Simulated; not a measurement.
# Ag2Be4, r2SCAN: a self-consistent calculation at fixed positions

Program: an electronic-structure code (development build), plane waves with its own PAW datasets. The cell is a known structure type with other elements put in, at an estimated volume, with no exact symmetry. It was generated, and needn't be a real material.

## Input

Lengths are in Å, energies in eV and positions fractional. Keys for the starting density, mixing and convergence are left out.

```yaml
crystal:
  lattice:
    - [-0.02225093, 3.17588301, 3.21218791]
    - [3.18164666, -0.03833029, 3.22826727]
    - [3.24774089, 3.25805762, -0.10442554]
  atoms:
    - { symbol: Ag, position: [0.01282, 0.9986, 0.997516] }
    - { symbol: Ag, position: [0.256966, 0.23857, 0.246355] }
    - { symbol: Be, position: [0.621768, 0.633442, 0.6187] }
    - { symbol: Be, position: [0.133886, 0.621807, 0.614696] }
    - { symbol: Be, position: [0.626465, 0.622307, 0.125816] }
    - { symbol: Be, position: [0.631551, 0.122279, 0.615299] }
kpoints:
  mp_grid: { grid: [5, 5, 5], shift: [0.0, 0.5, 0.0] }
magnetization:
  spin_polarized: false
scf:
  occupations: { method: fermi_dirac, width: 0.012 }
  lower_state_search: "off"
hamiltonian:
  pseudopotentials: { kind: paw }
  xc: r2scan
basis:
  ecutwfc: 500
```

## Result

- Free energy: -15580.9339 eV per cell, -2596.8223 eV per atom (its zero depends on the PAW datasets)
- Energy extrapolated to zero smearing: -15580.9338 eV per cell
- Valence electrons: 46
- k-points at the start of the run: 63
- Spin: not polarised

Electrons near each atom are the smooth valence density's integral over a sphere (radii in Å: Ag 1.40, Be 1.31). The spheres may overlap, only waves up to 11 Å⁻¹ are summed, and the values aren't ionic charges.

| Atom | Electrons |
|---|---|
| Ag 1 | 18.27 |
| Ag 2 | 18.27 |
| Be 3 | 2.00 |
| Be 4 | 2.00 |
| Be 5 | 1.98 |
| Be 6 | 2.00 |

Long-wave Fourier components of the smooth valence density, as its integral over the cell times exp(-iG·r), in electrons:

| h k l | d, Å | Re | Im |
|---|---|---|---|
| 0 0 1 | 3.843 | 13.5 | -13.2 |
| 0 1 0 | 3.740 | 14.2 | -12.9 |
| 1 0 0 | 3.716 | 12.4 | -14.3 |
| 1 1 1 | 3.683 | 12.3 | 12.2 |
| 1 1 0 | 3.270 | 0.00 | -1.33 |
| 1 0 1 | 3.234 | 0.04 | -0.59 |
| 0 1 1 | 3.225 | 0.05 | -0.95 |
| 0 1 -1 | 2.343 | 20.2 | 0.39 |
| 1 0 -1 | 2.327 | 20.0 | -1.64 |
| 1 1 2 | 2.298 | 19.8 | 0.37 |
| 1 -1 0 | 2.269 | 19.5 | -1.96 |
| 1 2 1 | 2.266 | 19.4 | 0.74 |
| 2 1 1 | 2.258 | 19.4 | -1.25 |
| 1 1 -1 | 2.005 | 8.35 | -9.06 |

This state isn't known to be the ground state.
